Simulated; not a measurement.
# Nb6Tl2, a composed functional: a self-consistent calculation at fixed positions

Program: an electronic-structure code (development build), plane waves with its own PAW datasets. The cell is strained, with displaced atoms. It was generated, and needn't be a real material.

## Input

Lengths are in Å, energies in eV and positions fractional. Keys for the starting density, mixing and convergence are left out.

```yaml
crystal:
  lattice:
    - [5.112702, -0.004948, 0.013112]
    - [-0.004948, 5.120241, 0.033009]
    - [0.013112, 0.033009, 5.08058]
  atoms:
    - { symbol: Nb, position: [0.252314, 0.011843, 0.491598] }
    - { symbol: Nb, position: [0.500456, 0.749058, 0.972848] }
    - { symbol: Nb, position: [0.752876, 0.995923, 0.524618] }
    - { symbol: Nb, position: [0.490686, 0.261296, 0.993955] }
    - { symbol: Nb, position: [0.014723, 0.491841, 0.758028] }
    - { symbol: Nb, position: [0.001624, 0.504133, 0.252398] }
    - { symbol: Tl, position: [0.993634, 0.025014, 0.003828] }
    - { symbol: Tl, position: [0.513733, 0.497902, 0.535672] }
kpoints:
  mp_grid: { grid: [2, 2, 2], shift: [0, 0, 0] }
magnetization:
  spin_polarized: false
scf:
  occupations: { method: fermi_dirac }
hamiltonian:
  pseudopotentials: { kind: paw }
  xc:
    exchange: pbe
    correlation: pbe
    exx: { coeff: 0.273, omega: 0.177 }
basis:
  ecutwfc: 420
```

## Result

The hybrid ran on the mesh above. Its free energy and density were then corrected to a 4×4×4 mesh, by adding the change that a PBE run showed between the two meshes.

- Free energy: -50219.5317 eV per cell, -6277.4415 eV per atom (its zero depends on the PAW datasets)
- Valence electrons: 104
- k-points at the start of the run: 8
- Spin: not polarised

Electrons near each atom are the smooth valence density's integral over a sphere (radii in Å: Nb 1.40, Tl 1.40). The spheres may overlap, only waves up to 11 Å⁻¹ are summed, and the values aren't ionic charges.

| Atom | Electrons |
|---|---|
| Nb 1 | 11.63 |
| Nb 2 | 11.70 |
| Nb 3 | 11.68 |
| Nb 4 | 11.72 |
| Nb 5 | 11.76 |
| Nb 6 | 11.62 |
| Tl 7 | 11.95 |
| Tl 8 | 12.00 |

Long-wave Fourier components of the smooth valence density, as its integral over the cell times exp(-iG·r), in electrons:

| h k l | d, Å | Re | Im |
|---|---|---|---|
| 0 1 0 | 5.120 | -0.93 | -2.49 |
| 1 0 0 | 5.113 | 0.04 | -0.34 |
| 0 0 1 | 5.080 | 0.59 | 5.22 |
| 0 1 1 | 3.630 | -1.54 | -2.15 |
| 1 -1 0 | 3.621 | 1.99 | 1.97 |
| 1 1 0 | 3.614 | -0.64 | -0.89 |
| 1 0 1 | 3.613 | -0.88 | -4.55 |
| 1 0 -1 | 3.594 | 1.45 | 2.97 |
| 0 1 -1 | 3.583 | -0.46 | 0.33 |
| 1 1 1 | 2.963 | 0.21 | 1.21 |
| 1 -1 -1 | 2.957 | 3.27 | 0.61 |
| 1 -1 1 | 2.941 | -3.10 | 3.54 |
| 1 1 -1 | 2.927 | 1.10 | -1.52 |
| 0 2 0 | 2.560 | 22.2 | -1.13 |

This state isn't known to be the ground state.
